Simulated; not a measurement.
# Ir4Sr2, r2SCAN: a self-consistent calculation at fixed positions

Program: an electronic-structure code (development build), plane waves with its own PAW datasets. The cell is strained, with displaced atoms. It was generated, and needn't be a real material.

## Input

Lengths are in Å, energies in eV and positions fractional. Keys for the starting density, mixing and convergence are left out.

```yaml
crystal:
  lattice:
    - [-0.12221, 3.822256, 3.996901]
    - [3.778157, -0.095275, 3.969965]
    - [3.744324, 3.761488, -0.061442]
  atoms:
    - { symbol: Ir, position: [0.629082, 0.68343, 0.540343] }
    - { symbol: Ir, position: [0.156061, 0.609717, 0.630545] }
    - { symbol: Ir, position: [0.63919, 0.616004, 0.139917] }
    - { symbol: Ir, position: [0.585315, 0.128403, 0.620843] }
    - { symbol: Sr, position: [0.015403, 0.0014, 0.975297] }
    - { symbol: Sr, position: [0.255071, 0.221098, 0.298256] }
kpoints:
  mp_grid: { grid: [4, 4, 4], shift: [0.0, 0.0, 0.0] }
magnetization:
  spin_polarized: false
scf:
  occupations: { method: cold, width: 0.0171 }
  lower_state_search: "off"
hamiltonian:
  pseudopotentials: { kind: paw }
  xc: r2scan
basis:
  ecutwfc: 500
```

## Result

- Free energy: -54905.4641 eV per cell, -9150.9107 eV per atom (its zero depends on the PAW datasets)
- Energy extrapolated to zero smearing: -54905.4641 eV per cell
- Valence electrons: 88
- k-points at the start of the run: 36
- Spin: not polarised

Electrons near each atom are the smooth valence density's integral over a sphere (radii in Å: Ir 1.40, Sr 1.40). The spheres may overlap, only waves up to 11 Å⁻¹ are summed, and the values aren't ionic charges.

| Atom | Electrons |
|---|---|
| Ir 1 | 16.27 |
| Ir 2 | 16.03 |
| Ir 3 | 16.14 |
| Ir 4 | 16.08 |
| Sr 5 | 8.20 |
| Sr 6 | 8.31 |

Long-wave Fourier components of the smooth valence density, as its integral over the cell times exp(-iG·r), in electrons:

| h k l | d, Å | Re | Im |
|---|---|---|---|
| 1 0 0 | 4.573 | -15.3 | 8.11 |
| 0 1 0 | 4.532 | -8.37 | 13.1 |
| 0 0 1 | 4.473 | -18.4 | 6.51 |
| 1 1 1 | 4.381 | -11.9 | -9.95 |
| 1 1 0 | 4.013 | -6.78 | -0.95 |
| 1 0 1 | 3.837 | 14.5 | 3.77 |
| 0 1 1 | 3.819 | 3.07 | 1.78 |
| 1 0 -1 | 2.799 | 6.52 | -1.31 |
| 0 1 -1 | 2.787 | 4.28 | -5.66 |
| 1 -1 0 | 2.764 | 8.00 | 0.71 |
| 2 1 1 | 2.760 | 7.24 | 3.38 |
| 1 2 1 | 2.736 | 8.47 | -0.78 |
| 1 1 2 | 2.653 | 8.74 | -3.47 |
| 2 1 0 | 2.417 | 20.8 | 6.57 |

This state isn't known to be the ground state.
